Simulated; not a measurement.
# Si12, a composed functional: a self-consistent calculation at fixed positions

Program: an electronic-structure code (development build), plane waves with its own PAW datasets. The cell is a slab in vacuum. It was generated, and needn't be a real material.

## Input

Lengths are in Å, energies in eV and positions fractional. Keys for the starting density, mixing and convergence are left out.

```yaml
crystal:
  lattice:
    - [6.394259, 0.0, 0.0]
    - [-3.190511, 5.766032, 0.0]
    - [0.0, 0.0, 21.69043743]
  atoms:
    - { symbol: Si, position: [0.108037, 0.589876, 0.44994382] }
    - { symbol: Si, position: [0.332368, 0.390277, 0.60812224] }
    - { symbol: Si, position: [0.750964, 0.582365, 0.4482777] }
    - { symbol: Si, position: [0.081036, 0.233113, 0.44534705] }
    - { symbol: Si, position: [0.429595, 0.227261, 0.44438671] }
    - { symbol: Si, position: [0.205413, 0.133767, 0.52542372] }
    - { symbol: Si, position: [0.388709, 0.915614, 0.49944861] }
    - { symbol: Si, position: [0.535716, 0.791449, 0.60044688] }
    - { symbol: Si, position: [0.788615, 0.911723, 0.5021054] }
    - { symbol: Si, position: [0.806144, 0.915621, 0.39483689] }
    - { symbol: Si, position: [0.405312, 0.910211, 0.39187776] }
    - { symbol: Si, position: [0.001195, 0.713895, 0.53645337] }
kpoints:
  mp_grid: { grid: [3, 3, 1], shift: [0.5, 0.5, 0.0] }
magnetization:
  spin_polarized: false
scf:
  occupations: { method: fermi_dirac, width: 0.0264 }
  lower_state_search: "off"
hamiltonian:
  pseudopotentials: { kind: paw }
  xc: { exchange: r2scan, correlation: pbe }
efield:
  axis: 3
  dipole_correction: true
basis:
  ecutwfc: 500
```

## Result

- Free energy: -7656.2206 eV per cell, -638.0184 eV per atom (its zero depends on the PAW datasets)
- Energy extrapolated to zero smearing: -7656.2156 eV per cell
- Valence electrons: 48
- k-points at the start of the run: 5
- Spin: not polarised

Electrons near each atom are the smooth valence density's integral over a sphere (radii in Å: Si 1.40). The spheres may overlap, only waves up to 11 Å⁻¹ are summed, and the values aren't ionic charges.

| Atom | Electrons |
|---|---|
| Si 1 | 3.88 |
| Si 2 | 3.10 |
| Si 3 | 3.82 |
| Si 4 | 4.03 |
| Si 5 | 4.05 |
| Si 6 | 4.15 |
| Si 7 | 4.00 |
| Si 8 | 3.04 |
| Si 9 | 3.82 |
| Si 10 | 3.52 |
| Si 11 | 3.44 |
| Si 12 | 3.67 |

Long-wave Fourier components of the smooth valence density, as its integral over the cell times exp(-iG·r), in electrons:

| h k l | d, Å | Re | Im |
|---|---|---|---|
| 0 0 1 | 21.690 | -42.5 | -3.60 |
| 0 0 2 | 10.845 | 28.7 | 6.12 |
| 0 0 3 | 7.230 | -13.3 | -6.98 |
| 0 1 0 | 5.766 | 5.38 | 4.80 |
| 1 0 0 | 5.595 | -1.11 | -4.04 |
| 1 -1 0 | 5.589 | 3.93 | 0.40 |
| 0 1 1 | 5.572 | -4.59 | -6.58 |
| 0 1 -1 | 5.572 | -4.86 | -1.60 |
| 0 0 4 | 5.423 | 2.23 | 6.29 |
| 1 0 1 | 5.418 | 1.74 | 2.19 |
| 1 0 -1 | 5.418 | -1.34 | 5.03 |
| 1 -1 1 | 5.413 | -4.64 | 2.21 |
| 1 -1 -1 | 5.413 | -2.11 | -1.35 |
| 0 1 2 | 5.091 | 3.49 | 5.52 |

This state isn't known to be the ground state.
